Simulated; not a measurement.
# SrFeO2, a composed functional: a self-consistent calculation at fixed positions

Program: an electronic-structure code (development build), plane waves with its own PAW datasets. The cell is strained, with displaced atoms. It was generated, and needn't be a real material.

## Input

Lengths are in Å, energies in eV and positions fractional. Keys for the starting density, mixing and convergence are left out.

```yaml
crystal:
  lattice:
    - [4.132336, -0.102987, -0.011015]
    - [-0.102987, 3.964447, 0.000984]
    - [-0.00959, 0.000857, 3.510702]
  atoms:
    - { symbol: Sr, position: [0.465703, 0.514797, 0.487212], spin: 0.0 }
    - { symbol: Fe, position: [0.005434, 0.035764, 0.015943], spin: 4.0 }
    - { symbol: O, position: [0.482153, 0.999634, 0.95257], spin: 0.0 }
    - { symbol: O, position: [0.001488, 0.462888, 0.96926], spin: 0.0 }
kpoints:
  mp_grid: { grid: [4, 5, 5], shift: [0, 0, 0] }
magnetization:
  spin_polarized: true
scf:
  occupations: { method: fermi_dirac, width: 0.0386 }
hamiltonian:
  pseudopotentials: { kind: paw }
  xc:
    exchange: pbe
    correlation: pbe
    exx: { coeff: 0.284, omega: 0.236 }
basis:
  ecutwfc: 420
```

## Result

- Free energy: -9163.4331 eV per cell, -2290.8583 eV per atom (its zero depends on the PAW datasets)
- Energy extrapolated to zero smearing: -9163.4331 eV per cell
- Valence electrons: 38
- k-points at the start of the run: 51
- Spin: collinear
- Total spin moment of the cell: about 4.0 μB

Electrons near each atom are the smooth valence density's integral over a sphere (radii in Å: Sr 1.40, Fe 1.40, O 0.95). The spheres may overlap, only waves up to 11 Å⁻¹ are summed, and the values aren't ionic charges. The spin moments are the program's own, from other spheres that don't overlap.

| Atom | Electrons | Spin moment, μB |
|---|---|---|
| Sr 1 | 8.07 | 0.00 |
| Fe 2 | 16.04 | 3.13 |
| O 3 | 5.71 | 0.15 |
| O 4 | 5.81 | 0.16 |

Long-wave Fourier components of the smooth valence density, as its integral over the cell times exp(-iG·r), in electrons:

| h k l | d, Å | Re | Im |
|---|---|---|---|
| 1 0 0 | 4.128 | 6.79 | -2.47 |
| 0 1 0 | 3.961 | 6.53 | -3.54 |
| 0 0 1 | 3.511 | 16.3 | 0.80 |
| 1 -1 0 | 2.933 | 6.41 | 4.13 |
| 1 1 0 | 2.788 | 6.16 | -3.80 |
| 1 0 -1 | 2.682 | 14.5 | 1.16 |
| 1 0 1 | 2.667 | 14.5 | -1.15 |
| 0 1 1 | 2.627 | 13.9 | -3.83 |
| 0 1 -1 | 2.627 | 14.0 | -3.34 |
| 1 -1 -1 | 2.256 | -0.71 | 4.17 |
| 1 -1 1 | 2.247 | -0.27 | -1.52 |
| 1 1 -1 | 2.187 | -0.59 | -1.04 |
| 1 1 1 | 2.180 | -0.51 | -6.50 |
| 2 0 0 | 2.064 | 17.3 | 1.08 |

This state isn't known to be the ground state.
